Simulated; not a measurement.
# Ge6Er6Ir4, PBE: a self-consistent calculation at fixed positions

Program: an electronic-structure code (development build), plane waves with its own PAW datasets. The cell is a known structure type with other elements put in, at an estimated volume. It was generated, and needn't be a real material.

## Input

Lengths are in Å, energies in eV and positions fractional. Keys for the starting density, mixing and convergence are left out.

```yaml
crystal:
  lattice:
    - [4.263533, 0.0, 0.0]
    - [2.131767, -5.093748, 0.0]
    - [0.0, 0.0, -13.984189]
  atoms:
    - { symbol: Ge, position: [0.848, 0.304, 0.75] }
    - { symbol: Ge, position: [0.152, 0.696, 0.25] }
    - { symbol: Er, position: [0.41515, 0.1697, 0.88946] }
    - { symbol: Er, position: [0.58485, 0.8303, 0.38946] }
    - { symbol: Er, position: [0.58485, 0.8303, 0.11054] }
    - { symbol: Er, position: [0.41515, 0.1697, 0.61054] }
    - { symbol: Ir, position: [0.70089, 0.59822, 0.898] }
    - { symbol: Ir, position: [0.29911, 0.40178, 0.398] }
    - { symbol: Ir, position: [0.29911, 0.40178, 0.102] }
    - { symbol: Ir, position: [0.70089, 0.59822, 0.602] }
    - { symbol: Ge, position: [0.122, 0.756, 0.96474] }
    - { symbol: Ge, position: [0.878, 0.244, 0.46474] }
    - { symbol: Ge, position: [0.878, 0.244, 0.03526] }
    - { symbol: Ge, position: [0.122, 0.756, 0.53526] }
    - { symbol: Er, position: [0.14125, 0.7175, 0.75] }
    - { symbol: Er, position: [0.85875, 0.2825, 0.25] }
kpoints:
  mp_grid: { grid: [5, 4, 2], shift: [0.5, 0.5, 0.5] }
magnetization:
  spin_polarized: false
scf:
  occupations: { method: gaussian, width: 0.0169 }
  lower_state_search: "off"
hamiltonian:
  pseudopotentials: { kind: paw }
  xc: pbe
basis:
  ecutwfc: 420
```

## Result

- Free energy: -146037.9697 eV per cell, -9127.3731 eV per atom (its zero depends on the PAW datasets)
- Energy extrapolated to zero smearing: -146037.9531 eV per cell
- Valence electrons: 284
- k-points at the start of the run: 10
- Spin: not polarised

Electrons near each atom are the smooth valence density's integral over a sphere (radii in Å: Ge 1.40, Er 1.40, Ir 1.40). The spheres may overlap, only waves up to 11 Å⁻¹ are summed, and the values aren't ionic charges.

| Atom | Electrons |
|---|---|
| Ge 1 | 13.23 |
| Ge 2 | 13.23 |
| Er 3 | 20.12 |
| Er 4 | 20.12 |
| Er 5 | 20.12 |
| Er 6 | 20.12 |
| Ir 7 | 16.18 |
| Ir 8 | 16.18 |
| Ir 9 | 16.18 |
| Ir 10 | 16.18 |
| Ge 11 | 13.30 |
| Ge 12 | 13.30 |
| Ge 13 | 13.30 |
| Ge 14 | 13.30 |
| Er 15 | 20.11 |
| Er 16 | 20.11 |

Long-wave Fourier components of the smooth valence density, as its integral over the cell times exp(-iG·r), in electrons:

| h k l | d, Å | Re | Im |
|---|---|---|---|
| 0 0 2 | 6.992 | 12.6 | 0.00 |
| 0 1 0 | 5.094 | -23.6 | 0.00 |
| 0 1 1 | 4.786 | -1.78 | 0.00 |
| 0 1 -1 | 4.786 | 1.78 | 0.00 |
| 0 1 2 | 4.117 | 10.3 | 0.00 |
| 0 1 -2 | 4.117 | 10.3 | 0.00 |
| 1 0 0 | 3.933 | -7.30 | 0.00 |
| 1 1 0 | 3.933 | -7.30 | 0.00 |
| 1 0 1 | 3.786 | 8.58 | 0.00 |
| 1 0 -1 | 3.786 | -8.58 | 0.00 |
| 1 1 1 | 3.786 | -8.58 | 0.00 |
| 1 1 -1 | 3.786 | 8.58 | 0.00 |
| 0 0 4 | 3.496 | -18.4 | 0.00 |
| 0 1 3 | 3.439 | 9.21 | 0.00 |

This state isn't known to be the ground state.
